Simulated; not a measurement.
# Zr6Br6, a composed functional: a self-consistent calculation at fixed positions

Program: an electronic-structure code (development build), plane waves with its own PAW datasets. The cell is a known structure type with other elements put in, then strained and with its atoms displaced. It was generated, and needn't be a real material.

## Input

Lengths are in Å, energies in eV and positions fractional. Keys for the starting density, mixing and convergence are left out.

```yaml
crystal:
  lattice:
    - [3.733513, -0.011638, -0.072865]
    - [1.883001, -5.328723, -0.138249]
    - [0.270551, -0.270849, -14.232341]
  atoms:
    - { symbol: Zr, position: [0.099305, 0.857166, 0.892603] }
    - { symbol: Zr, position: [0.891543, 0.152062, 0.393065] }
    - { symbol: Zr, position: [0.92572, 0.134379, 0.110308] }
    - { symbol: Zr, position: [0.061444, 0.846277, 0.602388] }
    - { symbol: Zr, position: [0.408007, 0.208654, 0.750792] }
    - { symbol: Zr, position: [0.603229, 0.78254, 0.249688] }
    - { symbol: Br, position: [0.704386, 0.640358, 0.747959] }
    - { symbol: Br, position: [0.313101, 0.347417, 0.251203] }
    - { symbol: Br, position: [0.607699, 0.734995, 0.449928] }
    - { symbol: Br, position: [0.366578, 0.275837, 0.947697] }
    - { symbol: Br, position: [0.367788, 0.273622, 0.55361] }
    - { symbol: Br, position: [0.62726, 0.716072, 0.050154] }
kpoints:
  mp_grid: { grid: [5, 4, 2], shift: [0.5, 0.5, 0.5] }
magnetization:
  spin_polarized: false
scf:
  occupations: { method: cold, width: 0.0926 }
  lower_state_search: "off"
hamiltonian:
  pseudopotentials: { kind: paw }
  xc: { exchange: { rpw86: 0.44, rpbe: 0.56 }, correlation: pbe }
basis:
  ecutwfc: 420
```

## Result

- Free energy: -42043.0223 eV per cell, -3503.5852 eV per atom (its zero depends on the PAW datasets)
- Energy extrapolated to zero smearing: -42043.0190 eV per cell
- Valence electrons: 114
- k-points at the start of the run: 20
- Spin: not polarised

Electrons near each atom are the smooth valence density's integral over a sphere (radii in Å: Zr 1.40, Br 1.40). The spheres may overlap, only waves up to 11 Å⁻¹ are summed, and the values aren't ionic charges.

| Atom | Electrons |
|---|---|
| Zr 1 | 9.94 |
| Zr 2 | 9.96 |
| Zr 3 | 9.94 |
| Zr 4 | 9.96 |
| Zr 5 | 9.98 |
| Zr 6 | 9.97 |
| Br 7 | 6.18 |
| Br 8 | 6.19 |
| Br 9 | 6.18 |
| Br 10 | 6.16 |
| Br 11 | 6.17 |
| Br 12 | 6.15 |

Long-wave Fourier components of the smooth valence density, as its integral over the cell times exp(-iG·r), in electrons:

| h k l | d, Å | Re | Im |
|---|---|---|---|
| 0 0 1 | 14.217 | -0.41 | -0.20 |
| 0 0 2 | 7.108 | -4.35 | -0.01 |
| 0 1 0 | 5.320 | 17.7 | 0.25 |
| 0 1 1 | 5.046 | -1.32 | -0.32 |
| 0 1 -1 | 4.922 | 1.83 | 0.33 |
| 0 0 3 | 4.739 | -1.10 | 0.81 |
| 0 1 2 | 4.339 | 4.55 | 1.05 |
| 0 1 -2 | 4.184 | 2.56 | 0.81 |
| 0 1 3 | 3.607 | -17.9 | -0.55 |
| 0 0 4 | 3.554 | 0.28 | -0.28 |
| 1 1 0 | 3.527 | 3.06 | 1.03 |
| 1 0 0 | 3.516 | 0.03 | 0.87 |
| 0 1 -3 | 3.474 | 14.4 | -0.05 |
| 1 1 1 | 3.463 | -12.6 | -2.95 |

This state isn't known to be the ground state.
